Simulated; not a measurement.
# Sc2Al2O2C2, PBE: a self-consistent calculation at fixed positions

Program: an electronic-structure code (development build), plane waves with its own PAW datasets. The cell is strained, with displaced atoms. It was generated, and needn't be a real material.

## Input

Lengths are in Å, energies in eV and positions fractional. Keys for the starting density, mixing and convergence are left out.

```yaml
crystal:
  lattice:
    - [1.588808, 2.700006, -0.012067]
    - [-1.673535, 2.748924, 0.041862]
    - [-0.137826, -1.763337, 9.885887]
  atoms:
    - { symbol: Sc, position: [0.031635, 0.010982, 0.00539] }
    - { symbol: Sc, position: [0.501389, 0.491201, 0.50046] }
    - { symbol: Al, position: [0.730165, 0.736864, 0.20842] }
    - { symbol: Al, position: [0.252192, 0.282748, 0.784993] }
    - { symbol: O, position: [0.212379, 0.21291, 0.604133] }
    - { symbol: O, position: [0.79056, 0.806911, 0.39673] }
    - { symbol: C, position: [0.621741, 0.632839, 0.850089] }
    - { symbol: C, position: [0.383283, 0.384511, 0.151228] }
kpoints:
  mp_grid: { grid: [7, 6, 2], shift: [0.0, 0.5, 0.0] }
magnetization:
  spin_polarized: false
scf:
  occupations: { method: fermi_dirac }
  lower_state_search: "off"
hamiltonian:
  pseudopotentials: { kind: paw }
  xc: pbe
basis:
  ecutwfc: 420
```

## Result

- Free energy: -6991.2643 eV per cell, -873.9080 eV per atom (its zero depends on the PAW datasets)
- Energy extrapolated to zero smearing: -6991.2591 eV per cell
- Valence electrons: 48
- k-points at the start of the run: 42
- Spin: not polarised

Electrons near each atom are the smooth valence density's integral over a sphere (radii in Å: Sc 1.40, Al 1.40, O 0.95, C 1.06). The spheres may overlap, only waves up to 11 Å⁻¹ are summed, and the values aren't ionic charges.

| Atom | Electrons |
|---|---|
| Sc 1 | 10.00 |
| Sc 2 | 10.10 |
| Al 3 | 3.46 |
| Al 4 | 3.49 |
| O 5 | 5.84 |
| O 6 | 5.81 |
| C 7 | 4.02 |
| C 8 | 4.10 |

Long-wave Fourier components of the smooth valence density, as its integral over the cell times exp(-iG·r), in electrons:

| h k l | d, Å | Re | Im |
|---|---|---|---|
| 0 0 1 | 9.891 | -3.47 | -0.28 |
| 0 0 2 | 4.946 | 15.1 | -0.72 |
| 0 0 3 | 3.297 | -2.81 | -0.68 |
| 0 1 0 | 2.832 | -0.99 | -0.73 |
| 0 1 -1 | 2.768 | 4.85 | 0.56 |
| 1 0 0 | 2.743 | -1.44 | -1.10 |
| 1 0 -1 | 2.725 | 4.86 | -1.00 |
| 1 1 -1 | 2.709 | -0.55 | -1.60 |
| 1 1 0 | 2.683 | 3.69 | -0.75 |
| 0 1 1 | 2.679 | 10.5 | -0.24 |
| 1 0 1 | 2.568 | 10.3 | -1.25 |
| 1 1 -2 | 2.548 | 9.35 | -0.73 |
| 1 0 -2 | 2.525 | 11.4 | -0.77 |
| 0 1 -2 | 2.525 | 11.5 | -0.96 |

This state isn't known to be the ground state.
